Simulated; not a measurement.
# K8Zn8As7Na, a composed functional: a self-consistent calculation at fixed positions

Program: an electronic-structure code (development build), plane waves with its own PAW datasets. The cell is a crystal's, with a point defect. It was generated, and needn't be a real material.

## Input

Lengths are in Å, energies in eV and positions fractional. Keys for the starting density, mixing and convergence are left out.

```yaml
crystal:
  lattice:
    - [8.647498, 0.019974, -0.017992]
    - [-4.306451, 7.475582, 0.024603]
    - [-0.021764, 0.021801, 10.461081]
  atoms:
    - { symbol: K, position: [0.989534, 0.006433, 0.027849] }
    - { symbol: K, position: [0.980434, 0.47106, 0.004837] }
    - { symbol: K, position: [0.514632, 0.04444, 0.980235] }
    - { symbol: K, position: [0.533762, 0.481324, 0.00672] }
    - { symbol: K, position: [0.980515, 0.956723, 0.516511] }
    - { symbol: K, position: [0.023407, 0.480697, 0.527492] }
    - { symbol: K, position: [0.518544, 0.033273, 0.508752] }
    - { symbol: K, position: [0.484821, 0.522065, 0.511382] }
    - { symbol: Zn, position: [0.170482, 0.324427, 0.777671] }
    - { symbol: Zn, position: [0.176431, 0.83236, 0.755098] }
    - { symbol: Zn, position: [0.64272, 0.310018, 0.733387] }
    - { symbol: Zn, position: [0.658502, 0.82176, 0.727173] }
    - { symbol: Zn, position: [0.362678, 0.181892, 0.259294] }
    - { symbol: Zn, position: [0.37267, 0.697864, 0.229024] }
    - { symbol: Zn, position: [0.848817, 0.174215, 0.23582] }
    - { symbol: Zn, position: [0.809242, 0.690311, 0.258327] }
    - { symbol: As, position: [0.111932, 0.339069, 0.256238] }
    - { symbol: Na, position: [0.140867, 0.804162, 0.24612] }
    - { symbol: As, position: [0.671499, 0.308568, 0.23106] }
    - { symbol: As, position: [0.67962, 0.83984, 0.275517] }
    - { symbol: As, position: [0.33047, 0.167482, 0.753996] }
    - { symbol: As, position: [0.30052, 0.628737, 0.758264] }
    - { symbol: As, position: [0.816436, 0.145283, 0.736656] }
    - { symbol: As, position: [0.807737, 0.64451, 0.744245] }
kpoints:
  mp_grid: { grid: [3, 3, 2], shift: [0.0, 0.5, 0.5] }
magnetization:
  spin_polarized: false
scf:
  occupations: { method: fermi_dirac, width: 0.0185 }
  lower_state_search: "off"
hamiltonian:
  pseudopotentials: { kind: paw }
  xc:
    exchange: { pbe: { weight: 1.0, kappa: 0.776, mu: 0.1584 } }
    correlation: lyp
basis:
  ecutwfc: 420
```

## Result

- Free energy: -73780.1328 eV per cell, -3074.1722 eV per atom (its zero depends on the PAW datasets)
- Energy extrapolated to zero smearing: -73780.1274 eV per cell
- Valence electrons: 282
- k-points at the start of the run: 9
- Spin: not polarised

Electrons near each atom are the smooth valence density's integral over a sphere (radii in Å: K 1.40, Zn 1.40, As 1.40, Na 1.40). The spheres may overlap, only waves up to 11 Å⁻¹ are summed, and the values aren't ionic charges.

| Atom | Electrons |
|---|---|
| K 1 | 7.83 |
| K 2 | 7.86 |
| K 3 | 7.86 |
| K 4 | 7.82 |
| K 5 | 7.84 |
| K 6 | 7.84 |
| K 7 | 7.85 |
| K 8 | 7.85 |
| Zn 9 | 11.36 |
| Zn 10 | 11.16 |
| Zn 11 | 11.34 |
| Zn 12 | 11.26 |
| Zn 13 | 11.15 |
| Zn 14 | 11.17 |
| Zn 15 | 11.85 |
| Zn 16 | 11.47 |
| As 17 | 14.31 |
| Na 18 | 8.48 |
| As 19 | 14.11 |
| As 20 | 14.36 |
| As 21 | 14.17 |
| As 22 | 14.13 |
| As 23 | 14.08 |
| As 24 | 14.04 |

Long-wave Fourier components of the smooth valence density, as its integral over the cell times exp(-iG·r), in electrons:

| h k l | d, Å | Re | Im |
|---|---|---|---|
| 0 0 1 | 10.461 | -0.79 | 8.13 |
| 1 0 0 | 7.503 | -4.20 | 15.0 |
| 0 1 0 | 7.486 | -2.16 | -11.3 |
| 1 -1 0 | 7.473 | 0.06 | 9.89 |
| 1 0 -1 | 6.101 | -11.8 | -0.34 |
| 0 1 1 | 6.100 | -4.94 | -10.1 |
| 1 -1 -1 | 6.097 | -13.0 | -4.53 |
| 1 0 1 | 6.093 | 14.6 | -6.90 |
| 0 1 -1 | 6.075 | -1.41 | -6.37 |
| 1 -1 1 | 6.064 | 5.17 | -4.41 |
| 0 0 2 | 5.231 | -125 | -10.0 |
| 1 1 0 | 4.331 | -6.24 | 8.46 |
| 2 -1 0 | 4.324 | 2.07 | 20.7 |
| 1 -2 0 | 4.314 | 6.70 | -20.2 |

This state isn't known to be the ground state.
